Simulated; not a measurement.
# Bi4ClS7, a composed functional: a self-consistent calculation at fixed positions

Program: an electronic-structure code (development build), plane waves with its own PAW datasets. The cell is a known structure type with other elements put in, then strained and with its atoms displaced. It was generated, and needn't be a real material.

## Input

Lengths are in Å, energies in eV and positions fractional. Keys for the starting density, mixing and convergence are left out.

```yaml
crystal:
  lattice:
    - [0.14391, 3.871213, -0.040597]
    - [6.304807, -1.704185, 0.067147]
    - [2.849864, 0.223635, -11.56643]
  atoms:
    - { symbol: Bi, position: [0.126719, 0.257358, 0.06566] }
    - { symbol: Bi, position: [0.871697, 0.744641, 0.925917] }
    - { symbol: Bi, position: [0.301963, 0.623688, 0.32585] }
    - { symbol: Bi, position: [0.700253, 0.360651, 0.657249] }
    - { symbol: Cl, position: [0.001986, 0.975352, 0.504794] }
    - { symbol: S, position: [0.952613, 0.916472, 0.308804] }
    - { symbol: S, position: [0.056793, 0.067033, 0.689513] }
    - { symbol: S, position: [0.266557, 0.508484, 0.871484] }
    - { symbol: S, position: [0.763366, 0.494919, 0.144033] }
    - { symbol: S, position: [0.332151, 0.701057, 0.549112] }
    - { symbol: S, position: [0.660474, 0.29909, 0.448179] }
    - { symbol: S, position: [0.513662, 0.997122, 0.010842] }
kpoints:
  mp_grid: { grid: [5, 3, 2], shift: [0.0, 0.0, 0.5] }
magnetization:
  spin_polarized: false
scf:
  occupations: { method: gaussian, width: 0.1692 }
  lower_state_search: "off"
hamiltonian:
  pseudopotentials: { kind: paw }
  xc:
    exchange: { pbe: { weight: 1.0, kappa: 0.642, mu: 0.1541 } }
    correlation: pbe
basis:
  ecutwfc: 420
```

## Result

- Free energy: -56389.0085 eV per cell, -4699.0840 eV per atom (its zero depends on the PAW datasets)
- Energy extrapolated to zero smearing: -56388.9815 eV per cell
- Valence electrons: 109
- k-points at the start of the run: 15
- Spin: not polarised

Electrons near each atom are the smooth valence density's integral over a sphere (radii in Å: Bi 1.40, Cl 1.28, S 1.32). The spheres may overlap, only waves up to 11 Å⁻¹ are summed, and the values aren't ionic charges.

| Atom | Electrons |
|---|---|
| Bi 1 | 12.79 |
| Bi 2 | 12.74 |
| Bi 3 | 12.66 |
| Bi 4 | 12.72 |
| Cl 5 | 6.13 |
| S 6 | 5.21 |
| S 7 | 5.23 |
| S 8 | 5.39 |
| S 9 | 5.28 |
| S 10 | 5.16 |
| S 11 | 5.17 |
| S 12 | 5.30 |

Long-wave Fourier components of the smooth valence density, as its integral over the cell times exp(-iG·r), in electrons:

| h k l | d, Å | Re | Im |
|---|---|---|---|
| 0 0 1 | 11.585 | 2.81 | -0.78 |
| 0 1 0 | 6.192 | -11.2 | 0.71 |
| 0 1 1 | 6.075 | 6.02 | 1.73 |
| 0 0 2 | 5.793 | 13.6 | -1.29 |
| 0 1 -1 | 5.003 | -5.51 | -1.40 |
| 0 1 2 | 4.821 | -19.7 | -2.47 |
| 0 0 3 | 3.862 | 19.5 | 3.99 |
| 0 1 -2 | 3.814 | 34.0 | -0.36 |
| 1 0 0 | 3.759 | 11.0 | 0.11 |
| 0 1 3 | 3.680 | -25.9 | -5.49 |
| 1 0 1 | 3.675 | -4.03 | -0.26 |
| 1 -1 0 | 3.620 | 6.47 | -0.32 |
| 1 -1 -1 | 3.503 | -1.79 | 1.64 |
| 1 0 -1 | 3.484 | 19.4 | -1.03 |

This state isn't known to be the ground state.
